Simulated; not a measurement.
# AuAgCs2Cl6, a composed functional: a self-consistent calculation at fixed positions

Program: an electronic-structure code (development build), plane waves with its own PAW datasets. The cell is a known structure type with other elements put in, at an estimated volume, with no exact symmetry. It was generated, and needn't be a real material.

## Input

Lengths are in Å, energies in eV and positions fractional. Keys for the starting density, mixing and convergence are left out.

```yaml
crystal:
  lattice:
    - [-0.05403941, 7.46356497, 0.00764697]
    - [7.53176308, -0.05403941, 0.01387212]
    - [3.72851451, 3.69905883, -5.59486918]
  atoms:
    - { symbol: Au, position: [0.99708, 0.005056, 0.99798] }
    - { symbol: Ag, position: [0.507329, 0.485034, 0.014705] }
    - { symbol: Cs, position: [0.745938, 0.267127, 0.490185] }
    - { symbol: Cs, position: [0.241267, 0.742318, 0.486125] }
    - { symbol: Cl, position: [0.292823, 0.271883, 0.422851] }
    - { symbol: Cl, position: [0.682501, 0.721717, 0.588362] }
    - { symbol: Cl, position: [0.206576, 0.209003, 0.006525] }
    - { symbol: Cl, position: [0.207927, 0.793205, 0.005346] }
    - { symbol: Cl, position: [0.806505, 0.803893, 0.951886] }
    - { symbol: Cl, position: [0.780129, 0.215172, 0.002525] }
kpoints:
  mp_grid: { grid: [3, 3, 3], shift: [0.0, 0.0, 0.5] }
magnetization:
  spin_polarized: false
scf:
  occupations: { method: fermi_dirac }
  lower_state_search: "off"
hamiltonian:
  pseudopotentials: { kind: paw }
  xc: { exchange: rpbe, correlation: lda }
basis:
  ecutwfc: 420
```

## Result

- Free energy: -39015.7746 eV per cell, -3901.5775 eV per atom (its zero depends on the PAW datasets)
- Energy extrapolated to zero smearing: -39015.7739 eV per cell
- Valence electrons: 98
- k-points at the start of the run: 14
- Spin: not polarised

Electrons near each atom are the smooth valence density's integral over a sphere (radii in Å: Au 1.40, Ag 1.40, Cs 1.40, Cl 1.28). The spheres may overlap, only waves up to 11 Å⁻¹ are summed, and the values aren't ionic charges.

| Atom | Electrons |
|---|---|
| Au 1 | 18.11 |
| Ag 2 | 18.05 |
| Cs 3 | 6.70 |
| Cs 4 | 6.70 |
| Cl 5 | 6.31 |
| Cl 6 | 6.26 |
| Cl 7 | 6.34 |
| Cl 8 | 6.31 |
| Cl 9 | 6.28 |
| Cl 10 | 6.31 |

Long-wave Fourier components of the smooth valence density, as the integral over the cell of the density times exp(-iG·r), in electrons:

| h k l | d, Å | Re | Im |
|---|---|---|---|
| 0 1 0 | 6.262 | 3.22 | -2.33 |
| 0 1 1 | 6.241 | 1.02 | -0.24 |
| 1 0 0 | 6.218 | 2.12 | 0.73 |
| 1 0 1 | 6.207 | 1.62 | 2.90 |
| 0 0 1 | 5.606 | 32.9 | -0.69 |
| 1 -1 0 | 5.340 | 32.7 | -2.34 |
| 1 1 1 | 5.263 | 32.8 | -1.68 |
| 1 -1 1 | 3.869 | 28.7 | -0.55 |
| 1 -1 -1 | 3.864 | 31.0 | -2.80 |
| 1 1 0 | 3.845 | 30.7 | 0.54 |
| 1 1 2 | 3.829 | 29.2 | -2.60 |
| 0 2 1 | 3.766 | 29.3 | 1.07 |
| 2 0 1 | 3.732 | 28.8 | -0.38 |
| 0 1 -1 | 3.353 | 10.4 | -3.48 |

This state isn't known to be the ground state.
